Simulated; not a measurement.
# NbCuN2, revPBE0: a self-consistent calculation at fixed positions

Program: an electronic-structure code (development build), plane waves with its own PAW datasets. The cell is a known structure type with other elements put in, then strained and with its atoms displaced. It was generated, and needn't be a real material.

## Input

Lengths are in Å, energies in eV and positions fractional. Keys for the starting density, mixing and convergence are left out.

```yaml
crystal:
  lattice:
    - [3.098273, 0.010994, -0.013717]
    - [-1.539615, 2.686485, 0.001682]
    - [-0.031772, -1.805731, 5.771971]
  atoms:
    - { symbol: Nb, position: [0.493674, 0.994482, 0.496035], spin: 1.0 }
    - { symbol: Cu, position: [0.994952, 0.986917, 0.999639], spin: 1.0 }
    - { symbol: "N", position: [0.122807, 0.221994, 0.347884] }
    - { symbol: "N", position: [0.878333, 0.754297, 0.635277] }
kpoints:
  mp_grid: { grid: [4, 4, 2], shift: [0, 0, 0] }
magnetization:
  spin_polarized: true
scf:
  occupations: { method: fermi_dirac }
hamiltonian:
  pseudopotentials: { kind: paw }
  xc: revpbe0
basis:
  ecutwfc: 420
```

## Result

The hybrid ran on the mesh above. Its free energy and density were then corrected to a 7×7×3 mesh, by adding the change that a revPBE run showed between the two meshes.

- Free energy: -11954.5238 eV per cell, -2988.6310 eV per atom (its zero depends on the PAW datasets)
- Valence electrons: 42
- k-points at the start of the run: 20
- Spin: collinear, with every site's spin moment under 0.01 μB

Electrons near each atom are the smooth valence density's integral over a sphere (radii in Å: Nb 1.40, Cu 1.40, N 1.02). The spheres may overlap, only waves up to 11 Å⁻¹ are summed, and the values aren't ionic charges.

| Atom | Electrons |
|---|---|
| Nb 1 | 12.46 |
| Cu 2 | 18.47 |
| N 3 | 5.25 |
| N 4 | 5.28 |

Long-wave Fourier components of the smooth valence density, as its integral over the cell times exp(-iG·r), in electrons:

| h k l | d, Å | Re | Im |
|---|---|---|---|
| 0 0 1 | 5.768 | 1.30 | -0.54 |
| 0 0 2 | 2.884 | 19.2 | 0.20 |
| 0 1 -1 | 2.662 | 12.5 | 1.15 |
| 1 0 0 | 2.658 | 12.6 | 0.18 |
| 1 -1 0 | 2.648 | 12.8 | -1.11 |
| 1 0 -1 | 2.579 | 19.7 | 0.45 |
| 0 1 0 | 2.568 | 19.5 | 1.35 |
| 1 -1 1 | 2.553 | 19.1 | -0.48 |
| 0 1 -2 | 2.289 | 12.1 | 1.07 |
| 1 -1 -1 | 2.282 | 12.2 | -0.08 |
| 1 0 1 | 2.277 | 12.1 | 0.48 |
| 1 0 -2 | 2.136 | 3.84 | 0.82 |
| 0 1 1 | 2.121 | 3.86 | 0.26 |
| 1 -1 2 | 2.112 | 4.09 | -0.88 |

This state isn't known to be the ground state.
